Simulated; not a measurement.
# Mn8Pt8, a composed functional: a self-consistent calculation at fixed positions

Program: an electronic-structure code (development build), plane waves with its own PAW datasets. The cell is a slab in vacuum. It was generated, and needn't be a real material.

## Input

Lengths are in Å, energies in eV and positions fractional. Keys for the starting density, mixing and convergence are left out.

```yaml
crystal:
  lattice:
    - [3.909463, 0.0, 0.0]
    - [0.058149, -3.945408, 0.0]
    - [0.0, 0.0, 29.89858375]
  atoms:
    - { symbol: Mn, position: [0.490535, 0.905932, 0.28455473] }
    - { symbol: Mn, position: [0.580998, 0.968145, 0.40072493] }
    - { symbol: Mn, position: [0.424369, 0.968652, 0.5297348] }
    - { symbol: Mn, position: [0.481057, 0.008559, 0.64573048] }
    - { symbol: Mn, position: [0.958726, 0.505982, 0.2842944] }
    - { symbol: Mn, position: [0.993798, 0.543442, 0.39959004] }
    - { symbol: Mn, position: [0.97291, 0.496678, 0.52643543] }
    - { symbol: Mn, position: [0.915442, 0.471576, 0.65674105] }
    - { symbol: Pt, position: [0.943083, 0.944243, 0.34433436] }
    - { symbol: Pt, position: [0.968513, 0.054309, 0.46534053] }
    - { symbol: Pt, position: [0.962276, 0.909605, 0.58184808] }
    - { symbol: Pt, position: [0.92353, 0.053067, 0.71165061] }
    - { symbol: Pt, position: [0.449456, 0.552472, 0.34955057] }
    - { symbol: Pt, position: [0.436746, 0.48927, 0.46262615] }
    - { symbol: Pt, position: [0.472429, 0.525446, 0.58211717] }
    - { symbol: Pt, position: [0.448646, 0.457529, 0.7157056] }
kpoints:
  mp_grid: { grid: [5, 5, 1], shift: [0.0, 0.0, 0.0] }
magnetization:
  spin_polarized: false
scf:
  occupations: { method: fermi_dirac }
  lower_state_search: "off"
hamiltonian:
  pseudopotentials: { kind: paw }
  xc: { exchange: { pbe: 0.71, rpw86: 0.29 }, correlation: lyp }
efield:
  axis: 3
  dipole_correction: true
basis:
  ecutwfc: 420
```

## Result

- Free energy: -131491.8042 eV per cell, -8218.2378 eV per atom (its zero depends on the PAW datasets)
- Energy extrapolated to zero smearing: -131491.2613 eV per cell
- Valence electrons: 264
- k-points at the start of the run: 13
- Spin: not polarised

Electrons near each atom are the smooth valence density's integral over a sphere (radii in Å: Mn 1.40, Pt 1.40). The spheres may overlap, only waves up to 11 Å⁻¹ are summed, and the values aren't ionic charges.

| Atom | Electrons |
|---|---|
| Mn 1 | 14.49 |
| Mn 2 | 15.29 |
| Mn 3 | 14.92 |
| Mn 4 | 14.45 |
| Mn 5 | 14.37 |
| Mn 6 | 15.17 |
| Mn 7 | 14.94 |
| Mn 8 | 14.64 |
| Pt 9 | 17.55 |
| Pt 10 | 17.16 |
| Pt 11 | 17.37 |
| Pt 12 | 17.07 |
| Pt 13 | 17.50 |
| Pt 14 | 17.12 |
| Pt 15 | 17.34 |
| Pt 16 | 16.98 |

Long-wave Fourier components of the smooth valence density, as its integral over the cell times exp(-iG·r), in electrons:

| h k l | d, Å | Re | Im |
|---|---|---|---|
| 0 0 1 | 29.899 | -172 | -2.06 |
| 0 0 2 | 14.949 | 6.58 | 5.09 |
| 0 0 3 | 9.966 | 56.0 | -4.16 |
| 0 0 4 | 7.475 | -5.14 | -4.35 |
| 0 0 5 | 5.980 | -33.3 | 14.0 |
| 0 0 6 | 4.983 | 2.38 | -14.7 |
| 0 0 7 | 4.271 | 29.9 | 5.47 |
| 0 1 0 | 3.945 | -4.90 | 17.1 |
| 0 1 1 | 3.912 | 23.5 | -11.9 |
| 0 1 -1 | 3.912 | -19.2 | -13.4 |
| 1 0 0 | 3.909 | 0.30 | 10.6 |
| 1 0 1 | 3.876 | -0.67 | -6.21 |
| 1 0 -1 | 3.876 | -1.44 | -1.24 |
| 0 1 2 | 3.815 | -10.0 | 0.41 |

This state isn't known to be the ground state.
